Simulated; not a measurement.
# O2LiCr, a composed functional: a self-consistent calculation at fixed positions

Program: an electronic-structure code (development build), plane waves with its own PAW datasets. The cell matches entry 1532839 of the Crystallography Open Database, at 0.996 times its volume per atom.

## Input

Lengths are in Å, energies in eV and positions fractional. Keys for the starting density, mixing and convergence are left out.

```yaml
crystal:
  lattice:
    - [2.897509, 0.0, 0.0]
    - [-1.448755, 2.509317, 0.0]
    - [0.0, -1.672874, 4.804581]
  atoms:
    - { symbol: O, position: [0.2416, 0.4832, 0.7248] }
    - { symbol: O, position: [0.7584, 0.5168, 0.2752] }
    - { symbol: Li, position: [0.0, 0.0, 0.0] }
    - { symbol: Cr, position: [0.5, 0.0, 0.5], spin: 3.0 }
kpoints:
  mp_grid: { grid: [4, 5, 2], shift: [0, 0, 0] }
magnetization:
  spin_polarized: true
scf:
  occupations: { method: gaussian, width: 0.0506 }
hamiltonian:
  pseudopotentials: { kind: paw }
  xc:
    exchange: pbe
    correlation: pbe
    exx: { coeff: 0.317, omega: 0.212 }
basis:
  ecutwfc: 420
```

## Result

The hybrid ran on the mesh above. Its free energy and density were then corrected to a 7×7×4 mesh, by adding the change that a PBE run showed between the two meshes.

- Free energy: -4720.0686 eV per cell, -1180.0172 eV per atom (its zero depends on the PAW datasets)
- Valence electrons: 29
- Spin: collinear
- Total spin moment of the cell: about 3.0 μB

Electrons near each atom are the smooth valence density's integral over a sphere (radii in Å: O 0.95, Li 1.40, Cr 1.40). The spheres may overlap, only waves up to 11 Å⁻¹ are summed, and the values aren't ionic charges. The spin moments are the program's own, from other spheres that don't overlap.

| Atom | Electrons | Spin moment, μB |
|---|---|---|
| O 1 | 5.82 | 0.03 |
| O 2 | 5.82 | 0.03 |
| Li 3 | 3.30 | 0.00 |
| Cr 4 | 14.16 | 2.48 |

Long-wave Fourier components of the smooth valence density, as its integral over the cell times exp(-iG·r), in electrons:

| h k l | d, Å | Re | Im |
|---|---|---|---|
| 0 0 1 | 4.805 | -10.9 | 0.00 |
| 0 1 -1 | 2.472 | -5.97 | 0.00 |
| 1 0 0 | 2.472 | -5.96 | 0.00 |
| 1 -1 0 | 2.472 | -5.96 | 0.00 |
| 0 0 2 | 2.402 | 2.34 | 0.00 |
| 0 1 0 | 2.370 | 1.97 | 0.00 |
| 1 0 -1 | 2.370 | 1.97 | 0.00 |
| 1 -1 1 | 2.370 | 1.97 | 0.00 |
| 0 1 -2 | 2.059 | 14.6 | 0.00 |
| 1 0 1 | 2.059 | 14.6 | 0.00 |
| 1 -1 -1 | 2.059 | 14.6 | 0.00 |
| 0 1 1 | 1.893 | -3.32 | 0.00 |
| 1 -1 2 | 1.893 | -3.32 | 0.00 |
| 1 0 -2 | 1.893 | -3.32 | 0.00 |

This state isn't known to be the ground state.
